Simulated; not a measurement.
# Ca2TbRb, r2SCAN: a self-consistent calculation at fixed positions

Program: an electronic-structure code (development build), plane waves with its own PAW datasets. The cell is a known structure type with other elements put in, then strained and with its atoms displaced. It was generated, and needn't be a real material.

## Input

Lengths are in Å, energies in eV and positions fractional. Keys for the starting density, mixing and convergence are left out.

```yaml
crystal:
  lattice:
    - [2.102822, 3.627051, -0.015278]
    - [-2.084465, 3.616453, 0.007106]
    - [-0.047903, -2.423309, 7.829989]
  atoms:
    - { symbol: Ca, position: [0.232939, 0.241496, 0.708199] }
    - { symbol: Ca, position: [0.777548, 0.766245, 0.307737] }
    - { symbol: Tb, position: [0.512308, 0.490811, 0.500464] }
    - { symbol: Rb, position: [0.979904, 0.002446, 0.998749] }
kpoints:
  mp_grid: { grid: [5, 5, 3], shift: [0.0, 0.5, 0.5] }
magnetization:
  spin_polarized: false
scf:
  occupations: { method: fermi_dirac }
  lower_state_search: standard
hamiltonian:
  pseudopotentials: { kind: paw }
  xc: r2scan
basis:
  ecutwfc: 500
```

## Result

- Free energy: -16868.4612 eV per cell, -4217.1153 eV per atom (its zero depends on the PAW datasets)
- Energy extrapolated to zero smearing: -16868.3599 eV per cell
- Valence electrons: 48
- k-points at the start of the run: 38
- Spin: not polarised

Electrons near each atom are the smooth valence density's integral over a sphere (radii in Å: Ca 1.40, Tb 1.40, Rb 1.40). The spheres may overlap, only waves up to 11 Å⁻¹ are summed, and the values aren't ionic charges.

| Atom | Electrons |
|---|---|
| Ca 1 | 8.62 |
| Ca 2 | 8.64 |
| Tb 3 | 17.08 |
| Rb 4 | 7.54 |

Long-wave Fourier components of the smooth valence density, as its integral over the cell times exp(-iG·r), in electrons:

| h k l | d, Å | Re | Im |
|---|---|---|---|
| 0 0 1 | 7.827 | -15.2 | 0.39 |
| 0 0 2 | 3.913 | 8.20 | 1.09 |
| 1 0 0 | 3.585 | -6.26 | 1.59 |
| 1 1 -1 | 3.581 | -6.85 | 0.71 |
| 0 1 0 | 3.579 | -7.02 | -0.85 |
| 1 0 -1 | 3.481 | 5.42 | -0.59 |
| 1 1 0 | 3.459 | 5.57 | 0.98 |
| 0 1 -1 | 3.449 | 5.61 | 0.36 |
| 0 1 1 | 3.091 | 26.3 | -0.16 |
| 1 1 -2 | 3.085 | 26.2 | 0.69 |
| 1 0 1 | 3.075 | 25.8 | -1.21 |
| 1 0 -2 | 2.888 | -2.12 | 1.60 |
| 1 1 1 | 2.865 | -1.76 | 0.13 |
| 0 1 -2 | 2.854 | -1.55 | -0.40 |

This state isn't known to be the ground state.
